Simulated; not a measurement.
# CdPr3, a composed functional: a self-consistent calculation at fixed positions

Program: an electronic-structure code (development build), plane waves with its own PAW datasets. The cell is a known structure type with other elements put in, then strained and with its atoms displaced. It was generated, and needn't be a real material.

## Input

Lengths are in Å, energies in eV and positions fractional. Keys for the starting density, mixing and convergence are left out.

```yaml
crystal:
  lattice:
    - [4.859386, 0.024935, -0.037796]
    - [0.024935, 4.951684, -0.009901]
    - [-0.037796, -0.009901, 4.799849]
  atoms:
    - { symbol: Cd, position: [0.994845, 0.017419, 0.004361] }
    - { symbol: Pr, position: [0.997994, 0.506806, 0.496351] }
    - { symbol: Pr, position: [0.493669, 0.997052, 0.494035] }
    - { symbol: Pr, position: [0.505366, 0.509692, 0.994483] }
kpoints:
  mp_grid: { grid: [4, 4, 4], shift: [0.5, 0.0, 0.0] }
magnetization:
  spin_polarized: false
scf:
  occupations: { method: fermi_dirac, width: 0.0383 }
  lower_state_search: "off"
hamiltonian:
  pseudopotentials: { kind: paw }
  xc: { exchange: { rpbe: 0.69, pbe: 0.31 }, correlation: pbe }
basis:
  ecutwfc: 420
```

## Result

- Free energy: -29082.8547 eV per cell, -7270.7137 eV per atom (its zero depends on the PAW datasets)
- Energy extrapolated to zero smearing: -29082.7800 eV per cell
- Valence electrons: 59
- k-points at the start of the run: 32
- Spin: not polarised

Electrons near each atom are the smooth valence density's integral over a sphere (radii in Å: Cd 1.40, Pr 1.40). The spheres may overlap, only waves up to 11 Å⁻¹ are summed, and the values aren't ionic charges.

| Atom | Electrons |
|---|---|
| Cd 1 | 18.80 |
| Pr 2 | 10.52 |
| Pr 3 | 10.51 |
| Pr 4 | 10.53 |

Long-wave Fourier components of the smooth valence density, as its integral over the cell times exp(-iG·r), in electrons:

| h k l | d, Å | Re | Im |
|---|---|---|---|
| 0 1 0 | 4.952 | 7.76 | -0.73 |
| 1 0 0 | 4.859 | 7.86 | 0.61 |
| 0 0 1 | 4.799 | 7.87 | -0.70 |
| 1 1 0 | 3.486 | 8.00 | -1.97 |
| 0 1 -1 | 3.453 | 8.03 | -0.89 |
| 1 -1 0 | 3.451 | 7.93 | 1.76 |
| 1 0 -1 | 3.442 | 8.04 | 1.41 |
| 0 1 1 | 3.439 | 7.94 | -2.34 |
| 1 0 1 | 3.388 | 8.05 | 0.34 |
| 1 1 -1 | 2.839 | 28.2 | -1.46 |
| 1 -1 -1 | 2.813 | 27.7 | 2.20 |
| 1 1 1 | 2.802 | 27.7 | -1.18 |
| 1 -1 1 | 2.791 | 27.5 | 2.44 |
| 0 2 0 | 2.476 | 23.3 | -3.21 |

This state isn't known to be the ground state.
